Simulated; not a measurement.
# Pd2CeSb3, PBE: a self-consistent calculation at fixed positions

Program: an electronic-structure code (development build), plane waves with its own PAW datasets. The cell is a known structure type with other elements put in, at an estimated volume. It was generated, and needn't be a real material.

## Input

Lengths are in Å, energies in eV and positions fractional. Keys for the starting density, mixing and convergence are left out.

```yaml
crystal:
  lattice:
    - [5.947668, 0.0, 0.0]
    - [-2.973834, 5.150836, 0.0]
    - [0.0, 0.0, 4.688259]
  atoms:
    - { symbol: Pd, position: [0.3333, 0.6667, 0.0] }
    - { symbol: Pd, position: [0.6666, 0.3333, 0.0] }
    - { symbol: Ce, position: [0.0, 0.0, 0.0] }
    - { symbol: Sb, position: [0.5, 0.0, 0.5] }
    - { symbol: Sb, position: [0.5, 0.5, 0.5] }
    - { symbol: Sb, position: [0.0, 0.5, 0.5] }
kpoints:
  mp_grid: { grid: [4, 4, 4], shift: [0.0, 0.0, 0.0] }
magnetization:
  spin_polarized: false
scf:
  occupations: { method: fermi_dirac }
  lower_state_search: "off"
hamiltonian:
  pseudopotentials: { kind: paw }
  xc: pbe
basis:
  ecutwfc: 420
```

## Result

- Free energy: -39976.6225 eV per cell, -6662.7704 eV per atom (its zero depends on the PAW datasets)
- Energy extrapolated to zero smearing: -39976.4392 eV per cell
- Valence electrons: 93
- k-points at the start of the run: 21
- Spin: not polarised

Electrons near each atom are the smooth valence density's integral over a sphere (radii in Å: Pd 1.40, Ce 1.40, Sb 1.40). The spheres may overlap, only waves up to 11 Å⁻¹ are summed, and the values aren't ionic charges.

| Atom | Electrons |
|---|---|
| Pd 1 | 17.24 |
| Pd 2 | 17.24 |
| Ce 3 | 9.21 |
| Sb 4 | 13.17 |
| Sb 5 | 13.17 |
| Sb 6 | 13.17 |

Long-wave Fourier components of the smooth valence density, as its integral over the cell times exp(-iG·r), in electrons:

| h k l | d, Å | Re | Im |
|---|---|---|---|
| 0 1 0 | 5.151 | -19.3 | 0.00 |
| 1 0 0 | 5.151 | -19.3 | 0.00 |
| 1 -1 0 | 5.151 | -19.3 | 0.00 |
| 0 0 1 | 4.688 | 2.44 | 0.00 |
| 0 1 1 | 3.467 | 2.58 | 0.00 |
| 0 1 -1 | 3.467 | 2.58 | 0.00 |
| 1 0 1 | 3.467 | 2.57 | 0.00 |
| 1 0 -1 | 3.467 | 2.57 | 0.00 |
| 1 -1 1 | 3.467 | 2.57 | 0.00 |
| 1 -1 -1 | 3.467 | 2.57 | 0.00 |
| 1 1 0 | 2.974 | 18.7 | 0.01 |
| 1 -2 0 | 2.974 | 18.7 | 0.01 |
| 2 -1 0 | 2.974 | 18.7 | 0.01 |
| 0 2 0 | 2.575 | 16.3 | 0.00 |

This state isn't known to be the ground state.
